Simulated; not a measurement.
# ErV2O8K3, r2SCAN: a self-consistent calculation at fixed positions

Program: an electronic-structure code (development build), plane waves with its own PAW datasets. The cell is strained, with displaced atoms. It was generated, and needn't be a real material.

## Input

Lengths are in Å, energies in eV and positions fractional. Keys for the starting density, mixing and convergence are left out.

```yaml
crystal:
  lattice:
    - [5.81682118, 0.03781144, -0.00246873]
    - [-2.87566489, 5.00156762, 0.03694283]
    - [-0.00319245, 0.05332014, 7.54789841]
  atoms:
    - { symbol: Er, position: [0.98996753, 0.9936236, 0.49262042] }
    - { symbol: V, position: [0.66851167, 0.37061136, 0.72310522] }
    - { symbol: V, position: [0.35273028, 0.66626087, 0.25689655] }
    - { symbol: O, position: [0.67361282, 0.33945313, 0.96318047] }
    - { symbol: O, position: [0.32406296, 0.65953552, 0.02377057] }
    - { symbol: O, position: [0.37278675, 0.17268196, 0.66531336] }
    - { symbol: O, position: [0.82968505, 0.20502786, 0.66416553] }
    - { symbol: O, position: [0.82453136, 0.65323954, 0.66940205] }
    - { symbol: O, position: [0.18564585, 0.35772706, 0.34775373] }
    - { symbol: O, position: [0.14751736, 0.82485374, 0.32599024] }
    - { symbol: O, position: [0.63362966, 0.8236058, 0.33869881] }
    - { symbol: K, position: [0.66694199, 0.35894376, 0.28773211] }
    - { symbol: K, position: [0.35372309, 0.65894901, 0.70506916] }
    - { symbol: K, position: [0.00491041, 0.00558022, 0.00156442] }
kpoints:
  mp_grid: { grid: [4, 4, 3], shift: [0.5, 0.5, 0.5] }
magnetization:
  spin_polarized: false
scf:
  occupations: { method: fermi_dirac }
  lower_state_search: standard
hamiltonian:
  pseudopotentials: { kind: paw }
  xc: r2scan
basis:
  ecutwfc: 500
```

## Result

- Free energy: -27119.5790 eV per cell, -1937.1128 eV per atom (its zero depends on the PAW datasets)
- Energy extrapolated to zero smearing: -27119.3750 eV per cell
- Valence electrons: 123
- k-points at the start of the run: 24
- Spin: not polarised

Electrons near each atom are the smooth valence density's integral over a sphere (radii in Å: Er 1.40, V 1.40, O 0.95, K 1.40). The spheres may overlap, only waves up to 11 Å⁻¹ are summed, and the values aren't ionic charges.

| Atom | Electrons |
|---|---|
| Er 1 | 20.29 |
| V 2 | 16.24 |
| V 3 | 14.91 |
| O 4 | 5.61 |
| O 5 | 5.63 |
| O 6 | 5.89 |
| O 7 | 5.77 |
| O 8 | 6.14 |
| O 9 | 5.82 |
| O 10 | 5.71 |
| O 11 | 5.96 |
| K 12 | 7.89 |
| K 13 | 7.90 |
| K 14 | 7.79 |

Long-wave Fourier components of the smooth valence density, as its integral over the cell times exp(-iG·r), in electrons:

| h k l | d, Å | Re | Im |
|---|---|---|---|
| 0 0 1 | 7.547 | -25.0 | -0.49 |
| 1 0 0 | 5.061 | 4.01 | 2.58 |
| 0 1 0 | 5.020 | 0.96 | 2.12 |
| 1 -1 0 | 5.005 | 9.91 | -1.18 |
| 1 0 1 | 4.216 | -31.1 | -3.43 |
| 0 1 1 | 4.207 | 2.71 | -2.63 |
| 1 0 -1 | 4.191 | 3.07 | -1.30 |
| 1 -1 -1 | 4.186 | -33.1 | 1.61 |
| 1 -1 1 | 4.156 | 1.53 | -0.94 |
| 0 1 -1 | 4.153 | -30.8 | 3.06 |
| 0 0 2 | 3.774 | -11.1 | -0.33 |
| 0 1 2 | 3.037 | 24.7 | 0.63 |
| 1 0 2 | 3.034 | 31.5 | 1.93 |
| 1 -1 -2 | 3.025 | 27.4 | -0.69 |

This state isn't known to be the ground state.
